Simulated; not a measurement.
# GdFe2Ge2, PBEsol: a self-consistent calculation at fixed positions

Program: an electronic-structure code (development build), plane waves with its own PAW datasets. The cell is a known structure type with other elements put in, at an estimated volume. It was generated, and needn't be a real material.

## Input

Lengths are in Å, energies in eV and positions fractional. Keys for the starting density, mixing and convergence are left out.

```yaml
crystal:
  lattice:
    - [0.0, 4.11417637, 0.0]
    - [4.11417637, 0.0, 0.0]
    - [2.05708819, 2.05708819, -5.42624562]
  atoms:
    - { symbol: Gd, position: [0.0, 0.0, 0.0], spin: 7, spin_axis: [1.0, 0.0, 0.0] }
    - { symbol: Fe, position: [0.75, 0.25, 0.5], spin: 4, spin_axis: [-0.5, 0.86602, 0.0] }
    - { symbol: Fe, position: [0.25, 0.75, 0.5], spin: 4, spin_axis: [-0.49999, -0.86603, 0.0] }
    - { symbol: Ge, position: [0.33842, 0.33842, 0.32316] }
    - { symbol: Ge, position: [0.66158, 0.66158, 0.67684] }
kpoints:
  mp_grid: { grid: [5, 5, 4], shift: [0.0, 0.0, 0.5] }
magnetization:
  noncollinear: true
  spin_orbit: false
scf:
  occupations: { method: fermi_dirac }
hamiltonian:
  pseudopotentials: { kind: paw }
  xc: pbesol
basis:
  ecutwfc: 420
```

## Result

- Free energy: -26634.3306 eV per cell, -5326.8661 eV per atom (its zero depends on the PAW datasets)
- Energy extrapolated to zero smearing: -26634.2532 eV per cell
- Valence electrons: 78
- k-points at the start of the run: 30
- Spin: spinor wavefunctions
- Total spin moment of the cell: about (6.9, 0.0, 0.0) μB

Electrons near each atom are the smooth valence density's integral over a sphere (radii in Å: Gd 1.40, Fe 1.40, Ge 1.40). The spheres may overlap, only waves up to 11 Å⁻¹ are summed, and the values aren't ionic charges. The spin moments are the program's own, under a smooth weight round each atom that overlaps its neighbours', so an atom can show some of a neighbour's spin and they needn't add up to the total.

| Atom | Electrons | Spin moment (x, y, z), μB |
|---|---|---|
| Gd 1 | 15.57 | 6.62, -0.01, 0.00 |
| Fe 2 | 16.07 | -0.10, 0.01, 0.00 |
| Fe 3 | 16.07 | -0.11, -0.01, 0.00 |
| Ge 4 | 13.39 | -0.01, 0.00, 0.00 |
| Ge 5 | 13.39 | -0.01, 0.00, 0.00 |

Long-wave Fourier components of the smooth valence density, as its integral over the cell times exp(-iG·r), in electrons:

| h k l | d, Å | Re | Im |
|---|---|---|---|
| 0 0 1 | 5.426 | -24.9 | 0.00 |
| 0 1 0 | 3.847 | 0.89 | 0.00 |
| 1 0 0 | 3.847 | 0.89 | 0.00 |
| 0 1 1 | 3.847 | 0.89 | 0.00 |
| 1 0 1 | 3.847 | 0.89 | 0.00 |
| 1 1 1 | 2.909 | 6.55 | 0.00 |
| 1 -1 0 | 2.909 | 6.55 | 0.00 |
| 0 1 -1 | 2.717 | 27.6 | 0.00 |
| 1 0 -1 | 2.717 | 27.6 | 0.00 |
| 0 1 2 | 2.717 | 27.6 | 0.00 |
| 1 0 2 | 2.717 | 27.6 | 0.00 |
| 0 0 2 | 2.713 | 19.8 | 0.00 |
| 1 1 0 | 2.564 | 21.9 | 0.00 |
| 1 1 2 | 2.564 | 21.9 | 0.00 |

This state isn't known to be the ground state.
